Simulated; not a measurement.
# ScAs2O4I, a composed functional: a self-consistent calculation at fixed positions

Program: an electronic-structure code (development build), plane waves with its own PAW datasets. The cell is a known structure type with other elements put in, at an estimated volume. It was generated, and needn't be a real material.

## Input

Lengths are in Å, energies in eV and positions fractional. Keys for the starting density, mixing and convergence are left out.

```yaml
crystal:
  lattice:
    - [3.651855, 0.0, 0.0]
    - [0.0, 3.651855, 0.0]
    - [0.0, 0.0, 8.909867]
  atoms:
    - { symbol: Sc, position: [0.0, 0.0, 0.0] }
    - { symbol: As, position: [0.5, 0.5, 0.7396] }
    - { symbol: As, position: [0.5, 0.5, 0.2604] }
    - { symbol: O, position: [0.5, 0.0, 0.856] }
    - { symbol: O, position: [0.0, 0.5, 0.856] }
    - { symbol: O, position: [0.5, 0.0, 0.144] }
    - { symbol: O, position: [0.0, 0.5, 0.144] }
    - { symbol: I, position: [0.0, 0.0, 0.5] }
kpoints:
  mp_grid: { grid: [5, 5, 2], shift: [0.5, 0.5, 0.5] }
magnetization:
  spin_polarized: false
scf:
  occupations: { method: fermi_dirac }
  lower_state_search: "off"
hamiltonian:
  pseudopotentials: { kind: paw }
  xc: { exchange: { rpbe: 0.84, b88: 0.16 }, correlation: vwn5 }
basis:
  ecutwfc: 420
```

## Result

- Free energy: -21858.2075 eV per cell, -2732.2759 eV per atom (its zero depends on the PAW datasets)
- Energy extrapolated to zero smearing: -21858.2074 eV per cell
- Valence electrons: 82
- k-points at the start of the run: 6
- Spin: not polarised

Electrons near each atom are the smooth valence density's integral over a sphere (radii in Å: Sc 1.40, As 1.40, O 0.95, I 1.40). The spheres may overlap, only waves up to 11 Å⁻¹ are summed, and the values aren't ionic charges.

| Atom | Electrons |
|---|---|
| Sc 1 | 9.71 |
| As 2 | 13.83 |
| As 3 | 13.83 |
| O 4 | 5.72 |
| O 5 | 5.72 |
| O 6 | 5.72 |
| O 7 | 5.72 |
| I 8 | 15.19 |

Long-wave Fourier components of the smooth valence density, as its integral over the cell times exp(-iG·r), in electrons:

| h k l | d, Å | Re | Im |
|---|---|---|---|
| 0 0 1 | 8.910 | 6.73 | 0.00 |
| 0 0 2 | 4.455 | -7.48 | 0.00 |
| 0 1 0 | 3.652 | -2.89 | 0.00 |
| 1 0 0 | 3.652 | -2.89 | 0.00 |
| 0 1 1 | 3.379 | -2.74 | 0.00 |
| 0 1 -1 | 3.379 | -2.74 | 0.00 |
| 1 0 1 | 3.379 | -2.74 | 0.00 |
| 1 0 -1 | 3.379 | -2.74 | 0.00 |
| 0 0 3 | 2.970 | -16.3 | 0.00 |
| 0 1 2 | 2.824 | 34.5 | 0.00 |
| 0 1 -2 | 2.824 | 34.5 | 0.00 |
| 1 0 2 | 2.824 | 34.5 | 0.00 |
| 1 0 -2 | 2.824 | 34.5 | 0.00 |
| 1 1 0 | 2.582 | 15.9 | 0.00 |

This state isn't known to be the ground state.
